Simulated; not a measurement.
# ZrN, r2SCAN: a self-consistent calculation at fixed positions

Program: an electronic-structure code (development build), plane waves with its own PAW datasets. The cell matches entry 4303945 of the Crystallography Open Database, at 0.959 times its volume per atom.

## Input

Lengths are in Å, energies in eV and positions fractional. Keys for the starting density, mixing and convergence are left out.

```yaml
crystal:
  lattice:
    - [0.0, 2.252781, 2.252781]
    - [2.252781, 0.0, 2.252781]
    - [2.252781, 2.252781, 0.0]
  atoms:
    - { symbol: Zr, position: [0.0, 0.0, 0.0] }
    - { symbol: "N", position: [0.5, 0.5, 0.5] }
kpoints:
  mp_grid: { grid: [7, 7, 7], shift: [0.0, 0.0, 0.0] }
magnetization:
  spin_polarized: false
scf:
  occupations: { method: fermi_dirac }
  lower_state_search: "off"
hamiltonian:
  pseudopotentials: { kind: paw }
  xc: r2scan
basis:
  ecutwfc: 500
```

## Result

- Free energy: -4583.6566 eV per cell, -2291.8283 eV per atom (its zero depends on the PAW datasets)
- Energy extrapolated to zero smearing: -4583.6445 eV per cell
- Valence electrons: 17
- k-points at the start of the run: 20
- Spin: not polarised

Electrons near each atom are the smooth valence density's integral over a sphere (radii in Å: Zr 1.40, N 1.02). The spheres may overlap, only waves up to 11 Å⁻¹ are summed, and the values aren't ionic charges.

| Atom | Electrons |
|---|---|
| Zr 1 | 10.47 |
| N 2 | 5.09 |

Long-wave Fourier components of the smooth valence density, as its integral over the cell times exp(-iG·r), in electrons:

| h k l | d, Å | Re | Im |
|---|---|---|---|
| 0 0 1 | 2.601 | 1.90 | 0.00 |
| 0 1 0 | 2.601 | 1.90 | 0.00 |
| 1 0 0 | 2.601 | 1.90 | 0.00 |
| 1 1 1 | 2.601 | 1.90 | 0.00 |
| 0 1 1 | 2.253 | 6.52 | 0.00 |
| 1 0 1 | 2.253 | 6.52 | 0.00 |
| 1 1 0 | 2.253 | 6.52 | 0.00 |
| 0 1 -1 | 1.593 | 2.97 | 0.00 |
| 1 0 -1 | 1.593 | 2.97 | 0.00 |
| 1 1 2 | 1.593 | 2.97 | 0.00 |
| 1 2 1 | 1.593 | 2.97 | 0.00 |
| 1 -1 0 | 1.593 | 2.97 | 0.00 |
| 2 1 1 | 1.593 | 2.97 | 0.00 |
| 0 1 2 | 1.359 | 0.19 | 0.00 |

This state isn't known to be the ground state.
